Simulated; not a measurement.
# SrSi2Cd2, a composed functional: a self-consistent calculation at fixed positions

Program: an electronic-structure code (development build), plane waves with its own PAW datasets. The cell is a known structure type with other elements put in, at an estimated volume, with no exact symmetry. It was generated, and needn't be a real material.

## Input

Lengths are in Å, energies in eV and positions fractional. Keys for the starting density, mixing and convergence are left out.

```yaml
crystal:
  lattice:
    - [0.00482455, 4.55931378, -0.00029487]
    - [4.5575017, 0.00482455, -0.0143033]
    - [2.29940288, 2.28244473, -5.83300507]
  atoms:
    - { symbol: Sr, position: [0.003539, 0.009405, 0.015184] }
    - { symbol: Si, position: [0.370121, 0.382334, 0.237637] }
    - { symbol: Si, position: [0.627412, 0.598138, 0.785498] }
    - { symbol: Cd, position: [0.767969, 0.222228, 0.504621] }
    - { symbol: Cd, position: [0.271475, 0.76637, 0.500994] }
kpoints:
  mp_grid: { grid: [4, 4, 3], shift: [0.5, 0.5, 0.5] }
magnetization:
  spin_polarized: false
scf:
  occupations: { method: methfessel_paxton, width: 0.2176 }
  lower_state_search: "off"
hamiltonian:
  pseudopotentials: { kind: paw }
  xc:
    exchange: { pbe: { weight: 1.0, kappa: 0.455, mu: 0.2365 } }
    correlation: pbe
basis:
  ecutwfc: 420
```

## Result

- Free energy: -21322.7669 eV per cell, -4264.5534 eV per atom (its zero depends on the PAW datasets)
- Energy extrapolated to zero smearing: -21322.7673 eV per cell
- Valence electrons: 58
- k-points at the start of the run: 24
- Spin: not polarised

Electrons near each atom are the smooth valence density's integral over a sphere (radii in Å: Sr 1.40, Si 1.40, Cd 1.40). The spheres may overlap, only waves up to 11 Å⁻¹ are summed, and the values aren't ionic charges.

| Atom | Electrons |
|---|---|
| Sr 1 | 7.99 |
| Si 2 | 3.17 |
| Si 3 | 3.12 |
| Cd 4 | 18.80 |
| Cd 5 | 18.79 |

Long-wave Fourier components of the smooth valence density, as its integral over the cell times exp(-iG·r), in electrons:

| h k l | d, Å | Re | Im |
|---|---|---|---|
| 0 0 1 | 5.826 | -26.9 | -0.16 |
| 0 1 1 | 4.253 | -0.99 | -1.04 |
| 1 0 1 | 4.246 | 2.78 | -0.52 |
| 1 0 0 | 4.246 | 3.05 | -0.12 |
| 0 1 0 | 4.235 | 7.44 | -0.43 |
| 1 1 1 | 3.227 | -20.4 | 2.07 |
| 1 -1 0 | 3.220 | -20.2 | 4.50 |
| 0 1 2 | 2.965 | 8.68 | -1.22 |
| 1 0 2 | 2.957 | 5.66 | -1.14 |
| 1 0 -1 | 2.956 | 6.42 | 0.37 |
| 0 1 -1 | 2.947 | 1.58 | 0.09 |
| 0 0 2 | 2.913 | 28.7 | -1.47 |
| 1 1 2 | 2.828 | 29.9 | -4.32 |
| 1 -1 -1 | 2.823 | 29.6 | -3.06 |

This state isn't known to be the ground state.
